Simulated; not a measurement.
# F11Hf2VNa, PBE: a self-consistent calculation at fixed positions

Program: an electronic-structure code (development build), plane waves with its own PAW datasets. The cell is a slab in vacuum. It was generated, and needn't be a real material.

## Input

Lengths are in Å, energies in eV and positions fractional. Keys for the starting density, mixing and convergence are left out.

```yaml
crystal:
  lattice:
    - [7.742369, 0.0, 0.0]
    - [1.934994, 5.351778, 0.0]
    - [0.0, 0.0, 17.657871]
  atoms:
    - { symbol: F, position: [0.088288, 0.439046, 0.24681] }
    - { symbol: F, position: [0.161132, 0.787852, 0.101071] }
    - { symbol: Hf, position: [0.780734, 0.537088, 0.026112] }
    - { symbol: Hf, position: [0.242216, 0.507873, 0.030428] }
    - { symbol: V, position: [0.616846, 0.112624, 0.168724], spin: -2.0 }
    - { symbol: F, position: [0.514155, 0.487119, 0.024251] }
    - { symbol: F, position: [0.755639, 0.312557, 0.113628] }
    - { symbol: F, position: [0.383091, 0.271804, 0.106796] }
    - { symbol: F, position: [0.457616, 0.904047, 0.23775] }
    - { symbol: F, position: [0.865201, 0.934254, 0.240797] }
    - { symbol: F, position: [0.05702, 0.380033, 0.085991] }
    - { symbol: F, position: [0.186091, 0.831622, 0.274173] }
    - { symbol: Na, position: [0.120443, 0.120677, 0.177597] }
    - { symbol: F, position: [0.504328, 0.410917, 0.247814] }
    - { symbol: F, position: [0.730706, 0.83332, 0.096047] }
kpoints:
  mp_grid: { grid: [3, 4, 1], shift: [0.5, 0.5, 0.0] }
magnetization:
  spin_polarized: true
scf:
  occupations: { method: methfessel_paxton, width: 0.039 }
  lower_state_search: "off"
hamiltonian:
  pseudopotentials: { kind: paw }
  xc: pbe
basis:
  ecutwfc: 420
```

## Result

- Free energy: -44731.5096 eV per cell, -2982.1006 eV per atom (its zero depends on the PAW datasets)
- Valence electrons: 151
- Spin: collinear
- Total spin moment of the cell: about -1.0 μB

Electrons near each atom are the smooth valence density's integral over a sphere (radii in Å: F 0.96, Hf 1.40, V 1.40, Na 1.40). The spheres may overlap, only waves up to 11 Å⁻¹ are summed, and the values aren't ionic charges. The spin moments are the program's own, from other spheres that don't overlap.

| Atom | Electrons | Spin moment, μB |
|---|---|---|
| F 1 | 6.46 | 0.51 |
| F 2 | 6.69 | 0.00 |
| Hf 3 | 23.82 | -0.19 |
| Hf 4 | 24.15 | -0.02 |
| V 5 | 11.86 | -1.53 |
| F 6 | 6.75 | -0.01 |
| F 7 | 6.73 | -0.01 |
| F 8 | 6.77 | -0.01 |
| F 9 | 6.51 | 0.20 |
| F 10 | 6.51 | 0.20 |
| F 11 | 6.73 | 0.00 |
| F 12 | 6.35 | 0.76 |
| Na 13 | 8.45 | 0.00 |
| F 14 | 6.50 | 0.17 |
| F 15 | 6.73 | 0.00 |

Long-wave Fourier components of the smooth valence density, as its integral over the cell times exp(-iG·r), in electrons:

| h k l | d, Å | Re | Im |
|---|---|---|---|
| 0 0 1 | 17.658 | 94.9 | -84.7 |
| 0 0 2 | 8.829 | 16.5 | -68.1 |
| 1 0 0 | 7.281 | 0.56 | -3.20 |
| 1 0 1 | 6.731 | -3.54 | 3.72 |
| 1 0 -1 | 6.731 | 5.38 | 2.39 |
| 0 0 3 | 5.886 | 15.2 | -22.2 |
| 1 0 2 | 5.617 | 6.45 | 5.90 |
| 1 0 -2 | 5.617 | -0.85 | 5.27 |
| 0 1 0 | 5.352 | -36.8 | -5.45 |
| 1 1 0 | 5.247 | -3.94 | 14.4 |
| 0 1 1 | 5.122 | -52.2 | -8.72 |
| 0 1 -1 | 5.122 | -37.9 | 0.20 |
| 1 1 1 | 5.029 | 3.00 | 6.44 |
| 1 1 -1 | 5.029 | -18.7 | 8.23 |

This state isn't known to be the ground state.
